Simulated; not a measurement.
# SrPd2, PBE: a self-consistent calculation at fixed positions

Program: an electronic-structure code (development build), plane waves with its own PAW datasets. The cell is a known structure type with other elements put in, at an estimated volume. It was generated, and needn't be a real material.

## Input

Lengths are in Å, energies in eV and positions fractional. Keys for the starting density, mixing and convergence are left out.

```yaml
crystal:
  lattice:
    - [0.0, 3.072718, 3.072718]
    - [3.072718, 0.0, 3.072718]
    - [3.072718, 3.072718, 0.0]
  atoms:
    - { symbol: Sr, position: [0.0, 0.0, 0.0] }
    - { symbol: Pd, position: [0.25, 0.25, 0.25] }
    - { symbol: Pd, position: [0.75, 0.75, 0.75] }
kpoints:
  mp_grid: { grid: [5, 5, 5], shift: [0.0, 0.0, 0.0] }
magnetization:
  spin_polarized: true
  magnetic_field: -47.79
scf:
  occupations: { method: gaussian, width: 0.1343 }
hamiltonian:
  pseudopotentials: { kind: paw }
  xc: pbe
basis:
  ecutwfc: 420
```

## Result

- Free energy: -17488.6648 eV per cell, -5829.5549 eV per atom (its zero depends on the PAW datasets)
- Energy extrapolated to zero smearing: -17488.6605 eV per cell
- Valence electrons: 46
- k-points at the start of the run: 10
- Spin: collinear, with every site's spin moment under 0.01 μB

Electrons near each atom are the smooth valence density's integral over a sphere (radii in Å: Sr 1.40, Pd 1.40). The spheres may overlap, only waves up to 11 Å⁻¹ are summed, and the values aren't ionic charges.

| Atom | Electrons |
|---|---|
| Sr 1 | 8.61 |
| Pd 2 | 17.39 |
| Pd 3 | 17.39 |

Long-wave Fourier components of the smooth valence density, as its integral over the cell times exp(-iG·r), in electrons:

| h k l | d, Å | Re | Im |
|---|---|---|---|
| 0 0 1 | 3.548 | 5.54 | 0.00 |
| 0 1 0 | 3.548 | 5.54 | 0.00 |
| 1 0 0 | 3.548 | 5.54 | 0.00 |
| 1 1 1 | 3.548 | 5.54 | 0.00 |
| 0 1 1 | 3.073 | -19.0 | 0.00 |
| 1 0 1 | 3.073 | -19.0 | 0.00 |
| 1 1 0 | 3.073 | -19.0 | 0.00 |
| 0 1 -1 | 2.173 | 19.5 | 0.00 |
| 1 0 -1 | 2.173 | 19.5 | 0.00 |
| 1 1 2 | 2.173 | 19.5 | 0.00 |
| 1 -1 0 | 2.173 | 19.5 | 0.00 |
| 1 2 1 | 2.173 | 19.5 | 0.00 |
| 2 1 1 | 2.173 | 19.5 | 0.00 |
| 0 1 2 | 1.853 | 1.81 | 0.00 |

This state isn't known to be the ground state.
